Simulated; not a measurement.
# Sn8Sr2, a composed functional: a self-consistent calculation at fixed positions

Program: an electronic-structure code (development build), plane waves with its own PAW datasets. The cell matches entry 4312755 of the Crystallography Open Database, at 1.011 times its volume per atom.

## Input

Lengths are in Å, energies in eV and positions fractional. Keys for the starting density, mixing and convergence are left out.

```yaml
crystal:
  lattice:
    - [4.634428, 0.0, 0.0]
    - [2.317214, -8.717088, 0.0]
    - [0.0, 0.0, -7.085469]
  atoms:
    - { symbol: Sn, position: [0.19586, 0.60828, 0.95534] }
    - { symbol: Sn, position: [0.80414, 0.39172, 0.45534] }
    - { symbol: Sn, position: [0.80414, 0.39172, 0.04466] }
    - { symbol: Sn, position: [0.19586, 0.60828, 0.54466] }
    - { symbol: Sn, position: [0.5902, 0.8196, 0.75] }
    - { symbol: Sn, position: [0.4098, 0.1804, 0.25] }
    - { symbol: Sn, position: [0.0, 0.0, 0.0] }
    - { symbol: Sn, position: [0.0, 0.0, 0.5] }
    - { symbol: Sr, position: [0.38816, 0.22368, 0.75] }
    - { symbol: Sr, position: [0.61184, 0.77632, 0.25] }
kpoints:
  mp_grid: { grid: [3, 1, 2], shift: [0, 0, 0] }
magnetization:
  spin_polarized: false
scf:
  occupations: { method: fermi_dirac }
hamiltonian:
  pseudopotentials: { kind: paw }
  xc: { exchange: pbesol, correlation: pbesol, exx: { coeff: 0.425 } }
basis:
  ecutwfc: 420
```

## Result

The hybrid ran on the mesh above. Its free energy and density were then corrected to a 4×2×3 mesh, by adding the change that a PBEsol run showed between the two meshes.

- Free energy: -54975.2593 eV per cell, -5497.5259 eV per atom (its zero depends on the PAW datasets)
- Valence electrons: 132
- k-points at the start of the run: 4
- Spin: not polarised

Electrons near each atom are the smooth valence density's integral over a sphere (radii in Å: Sn 1.40, Sr 1.40). The spheres may overlap, only waves up to 11 Å⁻¹ are summed, and the values aren't ionic charges.

| Atom | Electrons |
|---|---|
| Sn 1 | 12.21 |
| Sn 2 | 12.21 |
| Sn 3 | 12.21 |
| Sn 4 | 12.21 |
| Sn 5 | 12.13 |
| Sn 6 | 12.13 |
| Sn 7 | 12.13 |
| Sn 8 | 12.13 |
| Sr 9 | 8.03 |
| Sr 10 | 8.03 |

Long-wave Fourier components of the smooth valence density, as its integral over the cell times exp(-iG·r), in electrons:

| h k l | d, Å | Re | Im |
|---|---|---|---|
| 0 1 0 | 8.717 | -0.51 | 0.00 |
| 0 1 1 | 5.498 | -14.2 | 0.00 |
| 0 1 -1 | 5.498 | 14.2 | 0.00 |
| 1 0 0 | 4.479 | 7.45 | 0.00 |
| 1 1 0 | 4.479 | 7.45 | 0.00 |
| 0 2 0 | 4.359 | 4.08 | 0.00 |
| 1 0 1 | 3.786 | 7.13 | 0.00 |
| 1 0 -1 | 3.786 | -7.13 | 0.00 |
| 1 1 1 | 3.786 | -7.18 | 0.00 |
| 1 1 -1 | 3.786 | 7.18 | 0.00 |
| 0 2 1 | 3.712 | -0.57 | 0.00 |
| 0 2 -1 | 3.712 | 0.57 | 0.00 |
| 1 2 0 | 3.623 | -5.20 | 0.00 |
| 1 -1 0 | 3.623 | -5.20 | 0.00 |

This state isn't known to be the ground state.
